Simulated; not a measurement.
# Ta2O6Li2, B3LYP5: a self-consistent calculation at fixed positions

Program: an electronic-structure code (development build), plane waves with its own PAW datasets. The cell matches entry 2311711 of the Crystallography Open Database, at 1.018 times its volume per atom.

## Input

Lengths are in Å, energies in eV and positions fractional. Keys for the starting density, mixing and convergence are left out.

```yaml
crystal:
  lattice:
    - [5.178555, 0.0, 0.0]
    - [-2.589278, 4.484762, 0.0]
    - [-2.589278, 1.494921, 4.616237]
  atoms:
    - { symbol: Ta, position: [0.0013, 0.9987, 0.0039] }
    - { symbol: Ta, position: [0.5013, 0.4987, 0.5039] }
    - { symbol: O, position: [0.1203, 0.2742, 0.2103] }
    - { symbol: O, position: [0.7258, 0.6358, 0.2103] }
    - { symbol: O, position: [0.3642, 0.8797, 0.2103] }
    - { symbol: O, position: [0.2258, 0.3797, 0.7103] }
    - { symbol: O, position: [0.8642, 0.7742, 0.7103] }
    - { symbol: O, position: [0.6203, 0.1358, 0.7103] }
    - { symbol: Li, position: [0.282, 0.718, 0.846] }
    - { symbol: Li, position: [0.782, 0.218, 0.346] }
kpoints:
  mp_grid: { grid: [3, 3, 2], shift: [0, 0, 0] }
magnetization:
  spin_polarized: false
scf:
  occupations: { method: methfessel_paxton, width: 0.0287 }
hamiltonian:
  pseudopotentials: { kind: paw }
  xc: b3lyp5
basis:
  ecutwfc: 420
```

## Result

The hybrid ran on the mesh above. Its free energy and density were then corrected to a 4×4×4 mesh, by adding the change that a BLYP run showed between the two meshes.

- Free energy: -23708.6740 eV per cell, -2370.8674 eV per atom (its zero depends on the PAW datasets)
- Valence electrons: 68
- k-points at the start of the run: 8
- Spin: not polarised

Electrons near each atom are the smooth valence density's integral over a sphere (radii in Å: Ta 1.40, O 0.95, Li 1.40). The spheres may overlap, only waves up to 11 Å⁻¹ are summed, and the values aren't ionic charges.

| Atom | Electrons |
|---|---|
| Ta 1 | 11.77 |
| Ta 2 | 11.77 |
| O 3 | 5.84 |
| O 4 | 5.84 |
| O 5 | 5.84 |
| O 6 | 5.84 |
| O 7 | 5.84 |
| O 8 | 5.84 |
| Li 9 | 3.19 |
| Li 10 | 3.19 |

Long-wave Fourier components of the smooth valence density, as its integral over the cell times exp(-iG·r), in electrons:

| h k l | d, Å | Re | Im |
|---|---|---|---|
| 0 1 1 | 3.764 | 16.1 | 3.29 |
| 1 0 -1 | 3.764 | 16.1 | -3.29 |
| 1 -1 0 | 3.764 | 16.1 | 3.29 |
| 1 0 1 | 2.741 | 9.93 | -3.29 |
| 1 -1 -2 | 2.741 | 9.93 | 3.29 |
| 0 1 -1 | 2.741 | 9.93 | 3.29 |
| 1 1 0 | 2.589 | 2.62 | 0.00 |
| 1 -2 -1 | 2.589 | 2.62 | 0.00 |
| 2 -1 -1 | 2.589 | 2.62 | 0.00 |
| 0 0 2 | 2.308 | -11.4 | -7.95 |
| 1 1 1 | 2.258 | -16.5 | -4.24 |
| 1 1 -1 | 2.258 | 16.5 | -4.24 |
| 1 -2 -2 | 2.258 | 16.5 | -4.24 |
| 2 -1 0 | 2.258 | 16.5 | 4.24 |

This state isn't known to be the ground state.
